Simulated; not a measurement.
# ThAs, a composed functional: a self-consistent calculation at fixed positions

Program: an electronic-structure code (development build), plane waves with its own PAW datasets. The cell is strained, with displaced atoms. It was generated, and needn't be a real material.

## Input

Lengths are in Å, energies in eV and positions fractional. Keys for the starting density, mixing and convergence are left out.

```yaml
crystal:
  lattice:
    - [0.023314, 3.085836, 3.116282]
    - [3.045141, 0.027215, 3.112381]
    - [2.997059, 3.033854, 0.075297]
  atoms:
    - { symbol: Th, position: [0.00703, 0.986752, 0.006906] }
    - { symbol: As, position: [0.499396, 0.502357, 0.506514] }
kpoints:
  mp_grid: { grid: [5, 5, 5], shift: [0.0, 0.5, 0.5] }
magnetization:
  spin_polarized: false
scf:
  occupations: { method: cold, width: 0.0306 }
  lower_state_search: "off"
hamiltonian:
  pseudopotentials: { kind: paw }
  xc: { exchange: { b88: 0.37, rpw86: 0.63 }, correlation: lyp }
basis:
  ecutwfc: 420
```

## Result

- Free energy: -18177.5866 eV per cell, -9088.7933 eV per atom (its zero depends on the PAW datasets)
- Energy extrapolated to zero smearing: -18177.5863 eV per cell
- Valence electrons: 27
- k-points at the start of the run: 63
- Spin: not polarised

Electrons near each atom are the smooth valence density's integral over a sphere (radii in Å: Th 1.40, As 1.40). The spheres may overlap, only waves up to 11 Å⁻¹ are summed, and the values aren't ionic charges.

| Atom | Electrons |
|---|---|
| Th 1 | 8.51 |
| As 2 | 14.35 |

Long-wave Fourier components of the smooth valence density, as its integral over the cell times exp(-iG·r), in electrons:

| h k l | d, Å | Re | Im |
|---|---|---|---|
| 1 1 1 | 3.562 | -6.12 | 0.57 |
| 1 0 0 | 3.526 | -6.15 | -0.27 |
| 0 1 0 | 3.521 | -6.17 | 0.59 |
| 0 0 1 | 3.447 | -6.18 | 0.24 |
| 1 1 0 | 3.075 | 14.3 | 0.04 |
| 1 0 1 | 3.045 | 14.1 | -0.72 |
| 0 1 1 | 3.009 | 14.0 | -0.41 |
| 2 1 1 | 2.193 | 9.43 | -0.46 |
| 1 2 1 | 2.176 | 9.29 | -0.40 |
| 1 -1 0 | 2.150 | 9.12 | -0.04 |
| 0 1 -1 | 2.136 | 9.07 | 0.38 |
| 1 1 2 | 2.131 | 8.97 | -0.77 |
| 1 0 -1 | 2.126 | 8.98 | 0.34 |
| 2 2 1 | 1.873 | -5.86 | 0.44 |

This state isn't known to be the ground state.
